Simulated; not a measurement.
# Mn6ZnN2Ga, r2SCAN: a self-consistent calculation at fixed positions

Program: an electronic-structure code (development build), plane waves with its own PAW datasets. The cell is a stack of two films. It was generated, and needn't be a real material.

## Input

Lengths are in Å, energies in eV and positions fractional. Keys for the starting density, mixing and convergence are left out.

```yaml
crystal:
  lattice:
    - [3.872969, 0.014326, -0.034854]
    - [0.014326, 3.854752, -0.035859]
    - [-0.074213, -0.076353, 7.981993]
  atoms:
    - { symbol: Mn, position: [0.711676, 0.701607, 0.123611], spin: 4.5 }
    - { symbol: Mn, position: [0.220834, 0.72473, 0.343057], spin: 4.5 }
    - { symbol: Mn, position: [0.73211, 0.21527, 0.354992], spin: 4.5 }
    - { symbol: Zn, position: [0.209013, 0.21543, 0.107146] }
    - { symbol: "N", position: [0.704479, 0.681195, 0.352626] }
    - { symbol: Ga, position: [0.332984, 0.779164, 0.879044] }
    - { symbol: Mn, position: [0.830915, 0.269653, 0.862746], spin: 4.5 }
    - { symbol: Mn, position: [0.297186, 0.307798, 0.635843], spin: 4.5 }
    - { symbol: Mn, position: [0.816178, 0.766973, 0.642556], spin: 4.5 }
    - { symbol: "N", position: [0.842507, 0.257405, 0.610887] }
kpoints:
  mp_grid: { grid: [5, 5, 3], shift: [0.5, 0.5, 0.5] }
magnetization:
  spin_polarized: true
scf:
  occupations: { method: fermi_dirac, width: 0.1316 }
hamiltonian:
  pseudopotentials: { kind: paw }
  xc: r2scan
basis:
  ecutwfc: 500
```

## Result

- Free energy: -31311.3367 eV per cell, -3131.1337 eV per atom (its zero depends on the PAW datasets)
- Energy extrapolated to zero smearing: -31311.1707 eV per cell
- Valence electrons: 125
- k-points at the start of the run: 38
- Spin: collinear
- Total spin moment of the cell: about -0.3 μB

Electrons near each atom are the smooth valence density's integral over a sphere (radii in Å: Mn 1.40, Zn 1.40, N 1.02, Ga 1.40). The spheres may overlap, only waves up to 11 Å⁻¹ are summed, and the values aren't ionic charges. The spin moments are the program's own, from other spheres that don't overlap.

| Atom | Electrons | Spin moment, μB |
|---|---|---|
| Mn 1 | 14.94 | 2.69 |
| Mn 2 | 14.92 | -2.95 |
| Mn 3 | 15.15 | -2.76 |
| Zn 4 | 11.61 | 0.01 |
| N 5 | 5.30 | 0.04 |
| Ga 6 | 12.38 | -0.03 |
| Mn 7 | 14.68 | -3.00 |
| Mn 8 | 15.05 | 2.71 |
| Mn 9 | 14.97 | 2.91 |
| N 10 | 5.25 | -0.05 |

Long-wave Fourier components of the smooth valence density, as its integral over the cell times exp(-iG·r), in electrons:

| h k l | d, Å | Re | Im |
|---|---|---|---|
| 0 0 1 | 7.980 | -3.99 | 0.18 |
| 0 0 2 | 3.990 | -11.3 | -0.21 |
| 1 0 0 | 3.872 | 3.46 | 10.3 |
| 0 1 0 | 3.854 | -5.18 | 0.81 |
| 1 0 -1 | 3.509 | -3.20 | -7.27 |
| 0 1 -1 | 3.496 | -6.65 | 1.86 |
| 1 0 1 | 3.459 | -0.93 | 0.31 |
| 0 1 1 | 3.445 | 10.5 | 1.70 |
| 1 0 -2 | 2.804 | -0.45 | -0.67 |
| 0 1 -2 | 2.798 | 3.46 | -6.96 |
| 1 0 2 | 2.754 | -1.36 | -5.28 |
| 0 1 2 | 2.746 | -0.92 | 0.23 |
| 1 1 0 | 2.742 | 1.41 | -6.80 |
| 1 -1 0 | 2.722 | 0.52 | 5.89 |

This state isn't known to be the ground state.
